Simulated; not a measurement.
# Li6HBr3, PBE: a self-consistent calculation at fixed positions

Program: an electronic-structure code (development build), plane waves with its own PAW datasets. The cell is a known structure type with other elements put in, at an estimated volume. It was generated, and needn't be a real material.

## Input

Lengths are in Å, energies in eV and positions fractional. Keys for the starting density, mixing and convergence are left out.

```yaml
crystal:
  lattice:
    - [0.0, 4.383251, 4.383251]
    - [4.383251, 0.0, 4.383251]
    - [4.383251, 4.383251, 0.0]
  atoms:
    - { symbol: Li, position: [0.649, 0.351, 0.351] }
    - { symbol: Li, position: [0.351, 0.649, 0.351] }
    - { symbol: Li, position: [0.351, 0.649, 0.649] }
    - { symbol: Li, position: [0.649, 0.351, 0.649] }
    - { symbol: Li, position: [0.351, 0.351, 0.649] }
    - { symbol: Li, position: [0.649, 0.649, 0.351] }
    - { symbol: H, position: [0.5, 0.5, 0.5] }
    - { symbol: Br, position: [0.25, 0.25, 0.25] }
    - { symbol: Br, position: [0.75, 0.75, 0.75] }
    - { symbol: Br, position: [0.0, 0.0, 0.0] }
kpoints:
  mp_grid: { grid: [4, 4, 4], shift: [0.0, 0.0, 0.0] }
magnetization:
  spin_polarized: false
scf:
  occupations: { method: fermi_dirac }
  lower_state_search: "off"
hamiltonian:
  pseudopotentials: { kind: paw }
  xc: pbe
basis:
  ecutwfc: 420
```

## Result

- Free energy: -9586.8531 eV per cell, -958.6853 eV per atom (its zero depends on the PAW datasets)
- Energy extrapolated to zero smearing: -9586.8012 eV per cell
- Valence electrons: 40
- k-points at the start of the run: 8
- Spin: not polarised

Electrons near each atom are the smooth valence density's integral over a sphere (radii in Å: Li 1.40, H 0.66, Br 1.40). The spheres may overlap, only waves up to 11 Å⁻¹ are summed, and the values aren't ionic charges.

| Atom | Electrons |
|---|---|
| Li 1 | 3.63 |
| Li 2 | 3.63 |
| Li 3 | 3.63 |
| Li 4 | 3.63 |
| Li 5 | 3.63 |
| Li 6 | 3.63 |
| H 7 | 1.09 |
| Br 8 | 5.95 |
| Br 9 | 5.95 |
| Br 10 | 6.05 |

Long-wave Fourier components of the smooth valence density, as its integral over the cell times exp(-iG·r), in electrons:

| h k l | d, Å | Re | Im |
|---|---|---|---|
| 0 0 1 | 5.061 | -4.09 | 0.00 |
| 0 1 0 | 5.061 | -4.09 | 0.00 |
| 1 0 0 | 5.061 | -4.09 | 0.00 |
| 1 1 1 | 5.061 | -4.09 | 0.00 |
| 0 1 1 | 4.383 | 3.99 | 0.00 |
| 1 0 1 | 4.383 | 3.99 | 0.00 |
| 1 1 0 | 4.383 | 3.99 | 0.00 |
| 0 1 -1 | 3.099 | 11.6 | 0.00 |
| 1 0 -1 | 3.099 | 11.6 | 0.00 |
| 1 1 2 | 3.099 | 11.6 | 0.00 |
| 1 2 1 | 3.099 | 11.6 | 0.00 |
| 1 -1 0 | 3.099 | 11.6 | 0.00 |
| 2 1 1 | 3.099 | 11.6 | 0.00 |
| 0 1 2 | 2.643 | 0.40 | 0.00 |

This state isn't known to be the ground state.
